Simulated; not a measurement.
# Se2O3BGd4, r2SCAN: a self-consistent calculation at fixed positions

Program: an electronic-structure code (development build), plane waves with its own PAW datasets. The cell is a crystal's, with a point defect. It was generated, and needn't be a real material.

## Input

Lengths are in Å, energies in eV and positions fractional. Keys for the starting density, mixing and convergence are left out.

```yaml
crystal:
  lattice:
    - [5.840484, 3.489982, 0.003292]
    - [-1.92993, 3.460713, -0.062416]
    - [0.058141, -0.093976, 6.895062]
  atoms:
    - { symbol: Se, position: [0.998987, 0.984154, 0.977494] }
    - { symbol: Se, position: [0.512607, 0.489932, 0.014167] }
    - { symbol: O, position: [0.164612, 0.485846, 0.61268] }
    - { symbol: O, position: [0.673464, 0.94188, 0.633276] }
    - { symbol: B, position: [0.314285, 0.986542, 0.395222] }
    - { symbol: O, position: [0.836323, 0.529225, 0.388956] }
    - { symbol: Gd, position: [0.144118, 0.493657, 0.294473] }
    - { symbol: Gd, position: [0.679747, 0.975113, 0.29716] }
    - { symbol: Gd, position: [0.351538, 0.001956, 0.708377] }
    - { symbol: Gd, position: [0.805295, 0.455761, 0.709778] }
kpoints:
  mp_grid: { grid: [3, 5, 3], shift: [0.0, 0.0, 0.5] }
magnetization:
  spin_polarized: false
scf:
  occupations: { method: fermi_dirac }
  lower_state_search: standard
hamiltonian:
  pseudopotentials: { kind: paw }
  xc: r2scan
total_charge: -1
basis:
  ecutwfc: 500
```

## Result

- Free energy: -50173.2234 eV per cell, -5017.3223 eV per atom (its zero depends on the PAW datasets)
- Energy extrapolated to zero smearing: -50172.9842 eV per cell
- Valence electrons: 126
- k-points at the start of the run: 23
- Spin: not polarised

Electrons near each atom are the smooth valence density's integral over a sphere (radii in Å: Se 1.40, O 0.95, B 1.15, Gd 1.40). The spheres may overlap, only waves up to 11 Å⁻¹ are summed, and the values aren't ionic charges.

| Atom | Electrons |
|---|---|
| Se 1 | 15.20 |
| Se 2 | 15.21 |
| O 3 | 5.66 |
| O 4 | 5.78 |
| B 5 | 2.76 |
| O 6 | 5.79 |
| Gd 7 | 16.12 |
| Gd 8 | 16.00 |
| Gd 9 | 16.05 |
| Gd 10 | 16.00 |

Long-wave Fourier components of the smooth valence density, as its integral over the cell times exp(-iG·r), in electrons:

| h k l | d, Å | Re | Im |
|---|---|---|---|
| 0 0 1 | 6.893 | -2.36 | 3.70 |
| 1 0 0 | 6.801 | 1.27 | 7.88 |
| 1 0 1 | 4.845 | -0.69 | -5.64 |
| 1 0 -1 | 4.837 | -2.38 | 2.80 |
| 0 1 0 | 3.959 | -3.05 | 0.82 |
| 0 1 -1 | 3.481 | -1.54 | -6.46 |
| 1 1 0 | 3.467 | -8.83 | 0.57 |
| 0 0 2 | 3.446 | -15.2 | -0.68 |
| 2 0 0 | 3.400 | -7.55 | -6.22 |
| 0 1 1 | 3.387 | 6.34 | 4.73 |
| 1 -1 0 | 3.378 | -5.42 | 2.09 |
| 1 1 -1 | 3.131 | 7.85 | -4.07 |
| 1 0 2 | 3.076 | -1.49 | 6.96 |
| 1 0 -2 | 3.072 | 3.75 | -11.1 |

This state isn't known to be the ground state.
